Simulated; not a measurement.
# Rh24Gd12, a composed functional: a self-consistent calculation at fixed positions

Program: an electronic-structure code (development build), plane waves with its own PAW datasets. The cell is a slab in vacuum. It was generated, and needn't be a real material.

## Input

Lengths are in Å, energies in eV and positions fractional. Keys for the starting density, mixing and convergence are left out.

```yaml
crystal:
  lattice:
    - [5.407784, 0.0, 0.0]
    - [2.691363, -4.695855, 0.0]
    - [0.0, 0.0, 39.277068]
  atoms:
    - { symbol: Rh, position: [0.687688, 0.681029, 0.020973] }
    - { symbol: Rh, position: [2.9e-05, 0.038938, 0.134605] }
    - { symbol: Rh, position: [0.348943, 0.371157, 0.247295] }
    - { symbol: Rh, position: [0.679603, 0.702938, 0.359213] }
    - { symbol: Rh, position: [0.000993, 0.039351, 0.472533] }
    - { symbol: Rh, position: [0.334139, 0.372013, 0.583296] }
    - { symbol: Rh, position: [0.697523, 0.177319, 0.020423] }
    - { symbol: Rh, position: [0.027446, 0.532765, 0.134973] }
    - { symbol: Rh, position: [0.348547, 0.862843, 0.246667] }
    - { symbol: Rh, position: [0.67711, 0.210211, 0.358748] }
    - { symbol: Rh, position: [0.020492, 0.525619, 0.47214] }
    - { symbol: Rh, position: [0.349147, 0.882215, 0.584237] }
    - { symbol: Rh, position: [0.85555, 0.859785, 0.077242] }
    - { symbol: Rh, position: [0.181739, 0.199888, 0.190386] }
    - { symbol: Rh, position: [0.516613, 0.53186, 0.302775] }
    - { symbol: Rh, position: [0.843534, 0.867752, 0.415362] }
    - { symbol: Rh, position: [0.178203, 0.209746, 0.527932] }
    - { symbol: Rh, position: [0.510115, 0.540028, 0.639021] }
    - { symbol: Rh, position: [0.196761, 0.683214, 0.020796] }
    - { symbol: Rh, position: [0.508552, 0.031361, 0.133486] }
    - { symbol: Rh, position: [0.851946, 0.372679, 0.244927] }
    - { symbol: Rh, position: [0.189995, 0.70058, 0.358732] }
    - { symbol: Rh, position: [0.510056, 0.037677, 0.471236] }
    - { symbol: Rh, position: [0.836729, 0.377514, 0.584139] }
    - { symbol: Gd, position: [0.179065, 0.184793, 0.063917] }
    - { symbol: Gd, position: [0.512904, 0.539814, 0.176429] }
    - { symbol: Gd, position: [0.849555, 0.865639, 0.290726] }
    - { symbol: Gd, position: [0.172494, 0.203846, 0.402929] }
    - { symbol: Gd, position: [0.50946, 0.53582, 0.513757] }
    - { symbol: Gd, position: [0.853733, 0.87497, 0.626489] }
    - { symbol: Gd, position: [0.506536, 0.534435, 0.091455] }
    - { symbol: Gd, position: [0.851166, 0.847886, 0.203141] }
    - { symbol: Gd, position: [0.17398, 0.197736, 0.317665] }
    - { symbol: Gd, position: [0.514754, 0.540936, 0.427415] }
    - { symbol: Gd, position: [0.830509, 0.877469, 0.542804] }
    - { symbol: Gd, position: [0.171829, 0.214469, 0.655044] }
kpoints:
  mp_grid: { grid: [4, 4, 1], shift: [0.5, 0.5, 0.0] }
magnetization:
  spin_polarized: false
scf:
  occupations: { method: fermi_dirac }
  lower_state_search: "off"
hamiltonian:
  pseudopotentials: { kind: paw }
  xc: { exchange: pbe, correlation: lda }
basis:
  ecutwfc: 420
```

## Result

- Free energy: -267688.6987 eV per cell, -7435.7972 eV per atom (its zero depends on the PAW datasets)
- Energy extrapolated to zero smearing: -267686.3994 eV per cell
- Valence electrons: 624
- k-points at the start of the run: 8
- Spin: not polarised

Electrons near each atom are the smooth valence density's integral over a sphere (radii in Å: Rh 1.40, Gd 1.40). The spheres may overlap, only waves up to 11 Å⁻¹ are summed, and the values aren't ionic charges.

| Atom | Electrons |
|---|---|
| Rh 1 | 16.10 |
| Rh 2 | 16.32 |
| Rh 3 | 16.31 |
| Rh 4 | 16.34 |
| Rh 5 | 16.32 |
| Rh 6 | 16.34 |
| Rh 7 | 16.10 |
| Rh 8 | 16.32 |
| Rh 9 | 16.31 |
| Rh 10 | 16.34 |
| Rh 11 | 16.32 |
| Rh 12 | 16.33 |
| Rh 13 | 16.26 |
| Rh 14 | 16.33 |
| Rh 15 | 16.34 |
| Rh 16 | 16.31 |
| Rh 17 | 16.35 |
| Rh 18 | 16.21 |
| Rh 19 | 16.10 |
| Rh 20 | 16.31 |
| Rh 21 | 16.31 |
| Rh 22 | 16.34 |
| Rh 23 | 16.32 |
| Rh 24 | 16.33 |
| Gd 25 | 15.87 |
| Gd 26 | 15.94 |
| Gd 27 | 15.92 |
| Gd 28 | 15.94 |
| Gd 29 | 15.93 |
| Gd 30 | 15.93 |
| Gd 31 | 15.91 |
| Gd 32 | 15.93 |
| Gd 33 | 15.93 |
| Gd 34 | 15.94 |
| Gd 35 | 15.94 |
| Gd 36 | 15.88 |

Long-wave Fourier components of the smooth valence density, as its integral over the cell times exp(-iG·r), in electrons:

| h k l | d, Å | Re | Im |
|---|---|---|---|
| 0 0 1 | 39.277 | -123 | -218 |
| 0 0 2 | 19.639 | 69.3 | -112 |
| 0 0 3 | 13.092 | 8.10 | 0.96 |
| 0 0 4 | 9.819 | -27.3 | -53.6 |
| 0 0 5 | 7.855 | 34.9 | -41.5 |
| 0 0 6 | 6.546 | 10.2 | 0.43 |
| 0 0 7 | 5.611 | -7.00 | -34.9 |
| 0 0 8 | 4.910 | 36.8 | -17.4 |
| 0 1 0 | 4.696 | -4.16 | 0.57 |
| 1 0 0 | 4.692 | 1.37 | -0.78 |
| 1 1 0 | 4.681 | -0.23 | -2.12 |
| 0 1 1 | 4.663 | 11.0 | 14.7 |
| 0 1 -1 | 4.663 | -5.85 | 16.5 |
| 1 0 1 | 4.659 | 7.33 | 9.35 |

This state isn't known to be the ground state.
